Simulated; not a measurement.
# O2RbGd, a composed functional: a self-consistent calculation at fixed positions

Program: an electronic-structure code (development build), plane waves with its own PAW datasets. The cell is a known structure type with other elements put in, at an estimated volume. It was generated, and needn't be a real material.

## Input

Lengths are in Å, energies in eV and positions fractional. Keys for the starting density, mixing and convergence are left out.

```yaml
crystal:
  lattice:
    - [1.784545, 3.090921, 0.0]
    - [-1.784545, 3.090921, 0.0]
    - [0.0, -2.060611, 6.469702]
  atoms:
    - { symbol: O, position: [0.22, 0.22, 0.66] }
    - { symbol: O, position: [0.78, 0.78, 0.34] }
    - { symbol: Rb, position: [0.0, 0.0, 0.0] }
    - { symbol: Gd, position: [0.5, 0.5, 0.5] }
kpoints:
  mp_grid: { grid: [4, 4, 2], shift: [0, 0, 0] }
magnetization:
  spin_polarized: false
scf:
  occupations: { method: fermi_dirac }
hamiltonian:
  pseudopotentials: { kind: paw }
  xc:
    exchange: pbe
    correlation: pbe
    exx: { coeff: 0.361, omega: 0.269 }
basis:
  ecutwfc: 420
```

## Result

The hybrid ran on the mesh above. Its free energy and density were then corrected to a 6×6×3 mesh, by adding the change that a PBE run showed between the two meshes.

- Free energy: -13735.0833 eV per cell, -3433.7708 eV per atom (its zero depends on the PAW datasets)
- Valence electrons: 39
- Spin: not polarised

Electrons near each atom are the smooth valence density's integral over a sphere (radii in Å: O 0.95, Rb 1.40, Gd 1.40). The spheres may overlap, only waves up to 11 Å⁻¹ are summed, and the values aren't ionic charges.

| Atom | Electrons |
|---|---|
| O 1 | 5.72 |
| O 2 | 5.72 |
| Rb 3 | 7.50 |
| Gd 4 | 15.88 |

Long-wave Fourier components of the smooth valence density, as its integral over the cell times exp(-iG·r), in electrons:

| h k l | d, Å | Re | Im |
|---|---|---|---|
| 0 0 1 | 6.470 | -14.5 | 0.00 |
| 0 0 2 | 3.235 | 11.5 | 0.00 |
| 1 1 -1 | 3.053 | -4.54 | 0.00 |
| 0 1 0 | 3.053 | -4.54 | 0.00 |
| 1 0 0 | 3.053 | -4.54 | 0.00 |
| 1 0 -1 | 2.945 | 5.83 | 0.00 |
| 0 1 -1 | 2.945 | 5.83 | 0.00 |
| 1 1 0 | 2.945 | 5.83 | 0.00 |
| 0 1 1 | 2.607 | 18.7 | 0.00 |
| 1 0 1 | 2.607 | 18.7 | 0.00 |
| 1 1 -2 | 2.607 | 18.7 | 0.00 |
| 0 1 -2 | 2.418 | 0.64 | 0.00 |
| 1 0 -2 | 2.418 | 0.64 | 0.00 |
| 1 1 1 | 2.418 | 0.64 | 0.00 |

A later search on this cell and these settings reached a lower state, so the state above isn't the ground state.
